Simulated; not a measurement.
# SeHgCsCl6, PBE: a self-consistent calculation at fixed positions

Program: an electronic-structure code (development build), plane waves with its own PAW datasets. The cell is a crystal's, with a point defect. It was generated, and needn't be a real material.

## Input

Lengths are in Å, energies in eV and positions fractional. Keys for the starting density, mixing and convergence are left out.

```yaml
crystal:
  lattice:
    - [-0.027989, 5.24023, 4.893382]
    - [5.100056, 0.113336, 4.752056]
    - [5.166515, 5.165364, 0.046877]
  atoms:
    - { symbol: Se, position: [0.997989, 0.987305, 0.000191] }
    - { symbol: Hg, position: [0.240404, 0.251029, 0.264369] }
    - { symbol: Cs, position: [0.738318, 0.747576, 0.748033] }
    - { symbol: Cl, position: [0.749218, 0.241808, 0.230512] }
    - { symbol: Cl, position: [0.217887, 0.753062, 0.238968] }
    - { symbol: Cl, position: [0.244642, 0.760507, 0.759463] }
    - { symbol: Cl, position: [0.750978, 0.245951, 0.748895] }
    - { symbol: Cl, position: [0.234369, 0.224285, 0.772493] }
    - { symbol: Cl, position: [0.750723, 0.757646, 0.238598] }
kpoints:
  mp_grid: { grid: [3, 3, 3], shift: [0.5, 0.0, 0.5] }
magnetization:
  spin_polarized: false
scf:
  occupations: { method: fermi_dirac }
  lower_state_search: "off"
hamiltonian:
  pseudopotentials: { kind: paw }
  xc: pbe
basis:
  ecutwfc: 420
```

## Result

- Free energy: -31435.9403 eV per cell, -3492.8823 eV per atom (its zero depends on the PAW datasets)
- Energy extrapolated to zero smearing: -31435.8888 eV per cell
- Valence electrons: 87
- k-points at the start of the run: 14
- Spin: not polarised

Electrons near each atom are the smooth valence density's integral over a sphere (radii in Å: Se 1.40, Hg 1.40, Cs 1.40, Cl 1.28). The spheres may overlap, only waves up to 11 Å⁻¹ are summed, and the values aren't ionic charges.

| Atom | Electrons |
|---|---|
| Se 1 | 14.93 |
| Hg 2 | 18.28 |
| Cs 3 | 6.70 |
| Cl 4 | 6.13 |
| Cl 5 | 6.16 |
| Cl 6 | 6.14 |
| Cl 7 | 6.12 |
| Cl 8 | 6.22 |
| Cl 9 | 6.21 |

Long-wave Fourier components of the smooth valence density, as its integral over the cell times exp(-iG·r), in electrons:

| h k l | d, Å | Re | Im |
|---|---|---|---|
| 1 0 0 | 5.898 | 16.5 | -10.4 |
| 1 1 1 | 5.849 | 18.6 | 12.5 |
| 0 0 1 | 5.775 | 14.9 | -10.8 |
| 0 1 0 | 5.673 | 15.7 | -9.76 |
| 0 1 1 | 5.146 | 2.05 | 2.94 |
| 1 0 1 | 5.143 | 2.07 | -0.66 |
| 1 1 0 | 4.796 | 1.97 | -0.06 |
| 1 1 2 | 3.653 | 21.7 | -2.16 |
| 1 -1 0 | 3.623 | 21.4 | -0.73 |
| 2 1 1 | 3.576 | 21.5 | -0.18 |
| 1 0 -1 | 3.543 | 21.0 | 2.43 |
| 1 2 1 | 3.475 | 20.8 | 1.65 |
| 0 1 -1 | 3.443 | 20.9 | 1.33 |
| 2 1 2 | 3.116 | 9.10 | -8.94 |

This state isn't known to be the ground state.
